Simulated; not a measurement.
# CuEu2O4, PBE: a self-consistent calculation at fixed positions

Program: an electronic-structure code (development build), plane waves with its own PAW datasets. The cell is a known structure type with other elements put in, then strained and with its atoms displaced. It was generated, and needn't be a real material.

## Input

Lengths are in Å, energies in eV and positions fractional. Keys for the starting density, mixing and convergence are left out.

```yaml
crystal:
  lattice:
    - [0.114286, 4.120911, 0.150785]
    - [4.047112, 0.114286, 0.048279]
    - [2.006224, 1.885, -5.90195]
  atoms:
    - { symbol: Cu, position: [0.961879, 0.974926, 0.995215] }
    - { symbol: Eu, position: [0.341721, 0.358489, 0.30238] }
    - { symbol: Eu, position: [0.650467, 0.673566, 0.69093] }
    - { symbol: O, position: [0.531433, 0.010704, 0.00718] }
    - { symbol: O, position: [0.993516, 0.479673, 0.993827] }
    - { symbol: O, position: [0.73929, 0.24543, 0.488289] }
    - { symbol: O, position: [0.280187, 0.75204, 0.471767] }
kpoints:
  mp_grid: { grid: [5, 5, 3], shift: [0.5, 0.0, 0.5] }
magnetization:
  spin_polarized: false
scf:
  occupations: { method: fermi_dirac }
  lower_state_search: "off"
hamiltonian:
  pseudopotentials: { kind: paw }
  xc: pbe
basis:
  ecutwfc: 420
```

## Result

- Free energy: -26420.9978 eV per cell, -3774.4283 eV per atom (its zero depends on the PAW datasets)
- Energy extrapolated to zero smearing: -26420.2542 eV per cell
- Valence electrons: 77
- k-points at the start of the run: 38
- Spin: not polarised

Electrons near each atom are the smooth valence density's integral over a sphere (radii in Å: Cu 1.40, Eu 1.40, O 0.95). The spheres may overlap, only waves up to 11 Å⁻¹ are summed, and the values aren't ionic charges.

| Atom | Electrons |
|---|---|
| Cu 1 | 19.04 |
| Eu 2 | 14.78 |
| Eu 3 | 14.69 |
| O 4 | 5.62 |
| O 5 | 5.57 |
| O 6 | 5.65 |
| O 7 | 5.66 |

Long-wave Fourier components of the smooth valence density, as its integral over the cell times exp(-iG·r), in electrons:

| h k l | d, Å | Re | Im |
|---|---|---|---|
| 0 0 1 | 5.988 | 7.80 | -1.15 |
| 1 0 0 | 3.977 | 0.96 | 4.79 |
| 0 1 0 | 3.854 | 3.26 | 2.77 |
| 0 1 1 | 3.805 | 2.19 | 2.66 |
| 1 0 1 | 3.800 | 2.81 | 5.28 |
| 0 0 2 | 2.994 | 17.4 | 2.46 |
| 1 0 -1 | 2.975 | 34.2 | 3.44 |
| 1 1 1 | 2.963 | 14.4 | 4.72 |
| 0 1 -1 | 2.871 | 31.3 | -0.78 |
| 0 1 2 | 2.811 | 30.3 | 0.30 |
| 1 -1 0 | 2.805 | 14.7 | 4.95 |
| 1 0 2 | 2.762 | 30.3 | 6.91 |
| 1 1 0 | 2.732 | 6.32 | 5.84 |
| 1 1 2 | 2.585 | 7.33 | 8.15 |

This state isn't known to be the ground state.
